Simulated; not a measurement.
# NbS, PBEsol: a self-consistent calculation at fixed positions

Program: an electronic-structure code (development build), plane waves with its own PAW datasets. The cell is a known structure type with other elements put in, at an estimated volume. It was generated, and needn't be a real material.

## Input

Lengths are in Å, energies in eV and positions fractional. Keys for the starting density, mixing and convergence are left out.

```yaml
crystal:
  lattice:
    - [0.0, 2.62473813, 2.62473813]
    - [2.62473813, 0.0, 2.62473813]
    - [2.62473813, 2.62473813, 0.0]
  atoms:
    - { symbol: Nb, position: [0.0, 0.0, 0.0] }
    - { symbol: S, position: [0.25, 0.25, 0.25] }
kpoints:
  mp_grid: { grid: [6, 6, 6], shift: [0.0, 0.0, 0.0] }
magnetization:
  spin_polarized: false
scf:
  occupations: { method: gaussian, width: 0.2377 }
  lower_state_search: "off"
hamiltonian:
  pseudopotentials: { kind: paw }
  xc: pbesol
basis:
  ecutwfc: 420
```

## Result

- Free energy: -5380.8761 eV per cell, -2690.4381 eV per atom (its zero depends on the PAW datasets)
- Energy extrapolated to zero smearing: -5380.8509 eV per cell
- Valence electrons: 19
- k-points at the start of the run: 16
- Spin: not polarised

Electrons near each atom are the smooth valence density's integral over a sphere (radii in Å: Nb 1.40, S 1.32). The spheres may overlap, only waves up to 11 Å⁻¹ are summed, and the values aren't ionic charges.

| Atom | Electrons |
|---|---|
| Nb 1 | 11.87 |
| S 2 | 6.07 |

Long-wave Fourier components of the smooth valence density, as the integral over the cell of the density times exp(-iG·r), in electrons:

| h k l | d, Å | Re | Im |
|---|---|---|---|
| 0 0 1 | 3.031 | 6.89 | -2.68 |
| 0 1 0 | 3.031 | 6.89 | -2.68 |
| 1 0 0 | 3.031 | 6.89 | -2.68 |
| 1 1 1 | 3.031 | 6.89 | 2.68 |
| 0 1 1 | 2.625 | 3.78 | 0.00 |
| 1 0 1 | 2.625 | 3.78 | 0.00 |
| 1 1 0 | 2.625 | 3.78 | 0.00 |
| 0 1 -1 | 1.856 | 3.77 | 0.00 |
| 1 0 -1 | 1.856 | 3.77 | 0.00 |
| 1 1 2 | 1.856 | 3.77 | 0.00 |
| 1 -1 0 | 1.856 | 3.77 | 0.00 |
| 1 2 1 | 1.856 | 3.77 | 0.00 |
| 2 1 1 | 1.856 | 3.77 | 0.00 |
| 0 1 2 | 1.583 | 2.09 | 0.04 |

This state isn't known to be the ground state.
